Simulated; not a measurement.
# Lu2Na6O8, PBE: a self-consistent calculation at fixed positions

Program: an electronic-structure code (development build), plane waves with its own PAW datasets. The cell is a known structure type with other elements put in, at an estimated volume. It was generated, and needn't be a real material.

## Input

Lengths are in Å, energies in eV and positions fractional. Keys for the starting density, mixing and convergence are left out.

```yaml
crystal:
  lattice:
    - [0.0, 4.863711, 3.357731]
    - [0.0, -4.863711, 3.357731]
    - [6.715553, 0.0, -3.357731]
  atoms:
    - { symbol: Lu, position: [0.1315, 0.1315, 0.263] }
    - { symbol: Lu, position: [0.8685, 0.8685, 0.737] }
    - { symbol: Na, position: [0.614, 0.614, 0.228] }
    - { symbol: Na, position: [0.386, 0.386, 0.772] }
    - { symbol: Na, position: [0.5, 0.0, 0.0] }
    - { symbol: Na, position: [0.0, 0.5, 0.0] }
    - { symbol: Na, position: [0.75, 0.25, 0.5] }
    - { symbol: Na, position: [0.25, 0.75, 0.5] }
    - { symbol: O, position: [0.75, 0.75, 0.0] }
    - { symbol: O, position: [0.25, 0.25, 0.0] }
    - { symbol: O, position: [0.5, 0.5, 0.5] }
    - { symbol: O, position: [0.0, 0.0, 0.5] }
    - { symbol: O, position: [0.3869, 0.9157, 0.3026] }
    - { symbol: O, position: [0.6131, 0.0843, 0.6974] }
    - { symbol: O, position: [0.9157, 0.3869, 0.3026] }
    - { symbol: O, position: [0.0843, 0.6131, 0.6974] }
kpoints:
  mp_grid: { grid: [4, 4, 3], shift: [0.0, 0.0, 0.5] }
magnetization:
  spin_polarized: false
scf:
  occupations: { method: fermi_dirac, width: 0.1284 }
  lower_state_search: "off"
hamiltonian:
  pseudopotentials: { kind: paw }
  xc: pbe
basis:
  ecutwfc: 420
```

## Result

- Free energy: -42928.9537 eV per cell, -2683.0596 eV per atom (its zero depends on the PAW datasets)
- Energy extrapolated to zero smearing: -42928.4837 eV per cell
- Valence electrons: 152
- k-points at the start of the run: 17
- Spin: not polarised

Electrons near each atom are the smooth valence density's integral over a sphere (radii in Å: Lu 1.40, Na 1.40, O 0.95). The spheres may overlap, only waves up to 11 Å⁻¹ are summed, and the values aren't ionic charges.

| Atom | Electrons |
|---|---|
| Lu 1 | 22.88 |
| Lu 2 | 22.88 |
| Na 3 | 8.45 |
| Na 4 | 8.45 |
| Na 5 | 8.32 |
| Na 6 | 8.32 |
| Na 7 | 8.84 |
| Na 8 | 8.84 |
| O 9 | 5.56 |
| O 10 | 5.56 |
| O 11 | 5.54 |
| O 12 | 5.55 |
| O 13 | 5.48 |
| O 14 | 5.48 |
| O 15 | 5.48 |
| O 16 | 5.48 |

Long-wave Fourier components of the smooth valence density, as its integral over the cell times exp(-iG·r), in electrons:

| h k l | d, Å | Re | Im |
|---|---|---|---|
| 0 0 1 | 6.716 | -9.03 | 0.00 |
| 0 1 0 | 5.111 | 18.2 | 0.00 |
| 0 1 -1 | 5.111 | 18.2 | 0.00 |
| 1 0 0 | 5.111 | 18.2 | 0.00 |
| 1 0 -1 | 5.111 | 18.2 | 0.00 |
| 1 -1 0 | 4.864 | 26.9 | 0.00 |
| 1 -1 1 | 3.939 | 5.67 | 0.00 |
| 1 -1 -1 | 3.939 | 5.67 | 0.00 |
| 0 1 1 | 3.479 | -23.2 | 0.00 |
| 0 1 -2 | 3.479 | -23.2 | 0.00 |
| 1 0 1 | 3.479 | -23.2 | 0.00 |
| 1 0 -2 | 3.479 | -23.2 | 0.00 |
| 0 0 2 | 3.358 | -17.4 | 0.00 |
| 1 1 -1 | 3.358 | 22.2 | 0.00 |

This state isn't known to be the ground state.
